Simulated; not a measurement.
# Ga3La3Mg3, a composed functional: a self-consistent calculation at fixed positions

Program: an electronic-structure code (development build), plane waves with its own PAW datasets. The cell is a crystal's, with a point defect. It was generated, and needn't be a real material.

## Input

Lengths are in Å, energies in eV and positions fractional. Keys for the starting density, mixing and convergence are left out.

```yaml
crystal:
  lattice:
    - [7.611575, -0.004164, -0.005156]
    - [-3.809394, 6.597195, 0.004814]
    - [-0.003117, 0.001561, 4.601094]
  atoms:
    - { symbol: Ga, position: [0.327518, 0.654974, 0.491199] }
    - { symbol: La, position: [0.662914, 0.358138, 0.5032] }
    - { symbol: Ga, position: [0.040938, 0.027557, 0.991348] }
    - { symbol: Mg, position: [0.246527, 0.017807, 0.482336] }
    - { symbol: Mg, position: [0.728711, 0.757289, 0.540256] }
    - { symbol: Mg, position: [0.996138, 0.27816, 0.479046] }
    - { symbol: La, position: [0.590094, 0.990511, 0.006654] }
    - { symbol: La, position: [0.404349, 0.418977, 0.988501] }
    - { symbol: Ga, position: [0.99764, 0.570402, 0.971807] }
kpoints:
  mp_grid: { grid: [3, 3, 4], shift: [0.5, 0.0, 0.5] }
magnetization:
  spin_polarized: false
scf:
  occupations: { method: fermi_dirac, width: 0.0589 }
  lower_state_search: "off"
hamiltonian:
  pseudopotentials: { kind: paw }
  xc: { exchange: pbe, correlation: lyp }
basis:
  ecutwfc: 420
```

## Result

- Free energy: -35856.6607 eV per cell, -3984.0734 eV per atom (its zero depends on the PAW datasets)
- Energy extrapolated to zero smearing: -35856.6143 eV per cell
- Valence electrons: 102
- k-points at the start of the run: 18
- Spin: not polarised

Electrons near each atom are the smooth valence density's integral over a sphere (radii in Å: Ga 1.40, La 1.40, Mg 1.40). The spheres may overlap, only waves up to 11 Å⁻¹ are summed, and the values aren't ionic charges.

| Atom | Electrons |
|---|---|
| Ga 1 | 12.03 |
| La 2 | 8.51 |
| Ga 3 | 11.97 |
| Mg 4 | 8.98 |
| Mg 5 | 9.02 |
| Mg 6 | 9.02 |
| La 7 | 8.26 |
| La 8 | 8.39 |
| Ga 9 | 11.78 |

Long-wave Fourier components of the smooth valence density, as the integral over the cell of the density times exp(-iG·r), in electrons:

| h k l | d, Å | Re | Im |
|---|---|---|---|
| 1 -1 0 | 6.596 | 2.64 | 3.48 |
| 0 1 0 | 6.595 | -2.28 | 1.51 |
| 1 0 0 | 6.590 | 6.89 | -6.09 |
| 0 0 1 | 4.601 | -7.17 | 2.35 |
| 1 -2 0 | 3.809 | 19.0 | -2.69 |
| 2 -1 0 | 3.806 | 2.11 | -1.87 |
| 1 1 0 | 3.805 | 3.61 | -8.16 |
| 1 -1 -1 | 3.776 | 0.60 | -8.39 |
| 0 1 1 | 3.775 | 1.23 | -5.02 |
| 1 0 -1 | 3.774 | 14.4 | 0.62 |
| 0 1 -1 | 3.772 | 7.20 | -0.94 |
| 1 0 1 | 3.771 | 8.51 | 2.79 |
| 1 -1 1 | 3.771 | 3.30 | -4.79 |
| 2 -2 0 | 3.298 | 5.33 | -4.85 |

This state isn't known to be the ground state.
